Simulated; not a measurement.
# Hg2Mn2, revPBE +U: a self-consistent calculation at fixed positions

Program: an electronic-structure code (development build), plane waves with its own PAW datasets. The cell is strained, with displaced atoms. It was generated, and needn't be a real material.

## Input

Lengths are in Å, energies in eV and positions fractional. Keys for the starting density, mixing and convergence are left out.

```yaml
crystal:
  lattice:
    - [6.863815, 0.008085, 0.017233]
    - [0.004042, 3.401684, 0.029366]
    - [0.008617, 0.029366, 3.392045]
  atoms:
    - { symbol: Hg, position: [0.994748, 0.03358, 0.83375] }
    - { symbol: Hg, position: [0.486303, 0.098176, 0.090996] }
    - { symbol: Mn, position: [0.256249, 0.573934, 0.527197], spin: 4.5 }
    - { symbol: Mn, position: [0.799005, 0.532261, 0.365383], spin: -4.5 }
kpoints:
  mp_grid: { grid: [3, 5, 5], shift: [0.0, 0.0, 0.0] }
magnetization:
  spin_polarized: true
scf:
  occupations: { method: tetrahedron }
hamiltonian:
  pseudopotentials: { kind: paw }
  xc: revpbe
  hubbard:
    projectors: all-electron-ortho-atomic
    sites: [{ species: Mn, l: d, u_eff: 1.08 }]
basis:
  ecutwfc: 420
```

## Result

- Free energy: -35449.5696 eV per cell, -8862.3924 eV per atom (its zero depends on the PAW datasets)
- Valence electrons: 70
- k-points at the start of the run: 38
- Spin: collinear
- Total spin moment of the cell: about -0.1 μB

Electrons near each atom are the smooth valence density's integral over a sphere (radii in Å: Hg 1.40, Mn 1.40). The spheres may overlap, only waves up to 11 Å⁻¹ are summed, and the values aren't ionic charges. The spin moments are the program's own, from other spheres that don't overlap.

| Atom | Electrons | Spin moment, μB |
|---|---|---|
| Hg 1 | 18.78 | -0.01 |
| Hg 2 | 18.65 | 0.01 |
| Mn 3 | 14.03 | 4.03 |
| Mn 4 | 14.00 | -4.12 |

Long-wave Fourier components of the smooth valence density, as its integral over the cell times exp(-iG·r), in electrons:

| h k l | d, Å | Re | Im |
|---|---|---|---|
| 1 0 0 | 6.864 | 3.68 | -1.60 |
| 2 0 0 | 3.432 | 7.29 | 10.6 |
| 0 1 0 | 3.401 | 3.93 | -3.65 |
| 0 0 1 | 3.392 | 0.20 | -1.95 |
| 1 1 0 | 3.050 | 1.48 | 4.23 |
| 1 0 1 | 3.047 | 2.30 | 18.3 |
| 1 -1 0 | 3.045 | -2.79 | -5.99 |
| 1 0 -1 | 3.035 | -14.2 | -12.3 |
| 0 1 1 | 2.423 | 24.7 | -1.84 |
| 2 1 0 | 2.419 | 32.6 | -16.8 |
| 2 0 1 | 2.418 | 31.0 | 4.89 |
| 2 -1 0 | 2.413 | 33.0 | 9.59 |
| 2 0 -1 | 2.406 | 22.6 | -9.48 |
| 0 1 -1 | 2.381 | 25.7 | -20.0 |

This state isn't known to be the ground state.
